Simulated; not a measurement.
# Sc2Zn6, PBE: a self-consistent calculation at fixed positions

Program: an electronic-structure code (development build), plane waves with its own PAW datasets. The cell is a known structure type with other elements put in, at an estimated volume. It was generated, and needn't be a real material.

## Input

Lengths are in Å, energies in eV and positions fractional. Keys for the starting density, mixing and convergence are left out.

```yaml
crystal:
  lattice:
    - [2.810088, 4.867214, 0.0]
    - [-2.810088, 4.867214, 0.0]
    - [0.0, 0.0, 4.308801]
  atoms:
    - { symbol: Sc, position: [0.3333, 0.3334, 0.25] }
    - { symbol: Sc, position: [0.6666, 0.6667, 0.75] }
    - { symbol: Zn, position: [0.833, 0.833, 0.25] }
    - { symbol: Zn, position: [0.167, 0.666, 0.75] }
    - { symbol: Zn, position: [0.334, 0.833, 0.25] }
    - { symbol: Zn, position: [0.167, 0.167, 0.75] }
    - { symbol: Zn, position: [0.833, 0.334, 0.25] }
    - { symbol: Zn, position: [0.666, 0.167, 0.75] }
kpoints:
  mp_grid: { grid: [4, 4, 4], shift: [0.0, 0.0, 0.0] }
magnetization:
  spin_polarized: false
scf:
  occupations: { method: cold, width: 0.0681 }
  lower_state_search: "off"
hamiltonian:
  pseudopotentials: { kind: paw }
  xc: pbe
basis:
  ecutwfc: 420
```

## Result

- Free energy: -24187.6336 eV per cell, -3023.4542 eV per atom (its zero depends on the PAW datasets)
- Energy extrapolated to zero smearing: -24187.6302 eV per cell
- Valence electrons: 94
- k-points at the start of the run: 21
- Spin: not polarised

Electrons near each atom are the smooth valence density's integral over a sphere (radii in Å: Sc 1.40, Zn 1.40). The spheres may overlap, only waves up to 11 Å⁻¹ are summed, and the values aren't ionic charges.

| Atom | Electrons |
|---|---|
| Sc 1 | 9.80 |
| Sc 2 | 9.80 |
| Zn 3 | 11.49 |
| Zn 4 | 11.49 |
| Zn 5 | 11.49 |
| Zn 6 | 11.49 |
| Zn 7 | 11.49 |
| Zn 8 | 11.49 |

Long-wave Fourier components of the smooth valence density, as its integral over the cell times exp(-iG·r), in electrons:

| h k l | d, Å | Re | Im |
|---|---|---|---|
| 0 1 0 | 4.867 | 1.45 | 0.00 |
| 1 0 0 | 4.867 | 1.45 | 0.00 |
| 1 1 0 | 4.867 | 1.46 | 0.00 |
| 0 1 1 | 3.226 | 3.60 | 0.00 |
| 0 1 -1 | 3.226 | -3.60 | 0.00 |
| 1 0 1 | 3.226 | 3.60 | 0.00 |
| 1 0 -1 | 3.226 | -3.60 | 0.00 |
| 1 1 1 | 3.226 | -3.59 | 0.00 |
| 1 1 -1 | 3.226 | 3.59 | 0.00 |
| 1 -1 0 | 2.810 | -4.40 | 0.01 |
| 1 2 0 | 2.810 | -4.40 | 0.00 |
| 2 1 0 | 2.810 | -4.40 | 0.00 |
| 0 2 0 | 2.434 | -27.3 | 0.00 |
| 2 0 0 | 2.434 | -27.3 | 0.00 |

This state isn't known to be the ground state.
